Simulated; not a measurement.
# Pr2Fe2Sn4, r2SCAN: a self-consistent calculation at fixed positions

Program: an electronic-structure code (development build), plane waves with its own PAW datasets. The cell is a known structure type with other elements put in, then strained and with its atoms displaced. It was generated, and needn't be a real material.

## Input

Lengths are in Å, energies in eV and positions fractional. Keys for the starting density, mixing and convergence are left out.

```yaml
crystal:
  lattice:
    - [4.474261, -0.003171, -0.02083]
    - [2.243715, -9.161593, -0.049413]
    - [0.020388, -0.018382, -4.331663]
  atoms:
    - { symbol: Pr, position: [0.103395, 0.788946, 0.744457] }
    - { symbol: Pr, position: [0.90095, 0.207517, 0.246898] }
    - { symbol: Fe, position: [0.755195, 0.499034, 0.757229] }
    - { symbol: Fe, position: [0.247629, 0.503453, 0.237809] }
    - { symbol: Sn, position: [0.460064, 0.074054, 0.750575] }
    - { symbol: Sn, position: [0.529636, 0.928918, 0.247177] }
    - { symbol: Sn, position: [0.319058, 0.361553, 0.746307] }
    - { symbol: Sn, position: [0.677076, 0.639998, 0.260294] }
kpoints:
  mp_grid: { grid: [4, 2, 4], shift: [0.0, 0.5, 0.5] }
magnetization:
  spin_polarized: false
scf:
  occupations: { method: cold, width: 0.1952 }
  lower_state_search: standard
hamiltonian:
  pseudopotentials: { kind: paw }
  xc: r2scan
basis:
  ecutwfc: 500
```

## Result

- Free energy: -47020.4376 eV per cell, -5877.5547 eV per atom (its zero depends on the PAW datasets)
- Energy extrapolated to zero smearing: -47020.3888 eV per cell
- Valence electrons: 114
- k-points at the start of the run: 16
- Spin: not polarised

Electrons near each atom are the smooth valence density's integral over a sphere (radii in Å: Pr 1.40, Fe 1.40, Sn 1.40). The spheres may overlap, only waves up to 11 Å⁻¹ are summed, and the values aren't ionic charges.

| Atom | Electrons |
|---|---|
| Pr 1 | 10.36 |
| Pr 2 | 10.36 |
| Fe 3 | 15.69 |
| Fe 4 | 15.69 |
| Sn 5 | 12.67 |
| Sn 6 | 12.66 |
| Sn 7 | 12.60 |
| Sn 8 | 12.60 |

Long-wave Fourier components of the smooth valence density, as its integral over the cell times exp(-iG·r), in electrons:

| h k l | d, Å | Re | Im |
|---|---|---|---|
| 0 1 0 | 9.160 | -18.3 | 0.17 |
| 0 2 0 | 4.580 | 21.8 | -0.99 |
| 1 1 0 | 4.348 | -16.4 | -0.57 |
| 1 0 0 | 4.345 | -15.5 | -0.97 |
| 0 0 1 | 4.331 | 0.83 | 0.04 |
| 0 1 1 | 3.929 | 8.81 | -1.01 |
| 0 1 -1 | 3.903 | -10.6 | -0.28 |
| 1 2 0 | 3.611 | -2.14 | -0.20 |
| 1 -1 0 | 3.607 | -2.55 | -0.17 |
| 0 2 1 | 3.160 | -7.86 | 0.06 |
| 0 2 -1 | 3.134 | 11.3 | 0.44 |
| 1 1 1 | 3.086 | -2.99 | -0.13 |
| 1 0 1 | 3.079 | 2.29 | -0.06 |
| 1 0 -1 | 3.057 | -1.99 | -0.87 |

This state isn't known to be the ground state.
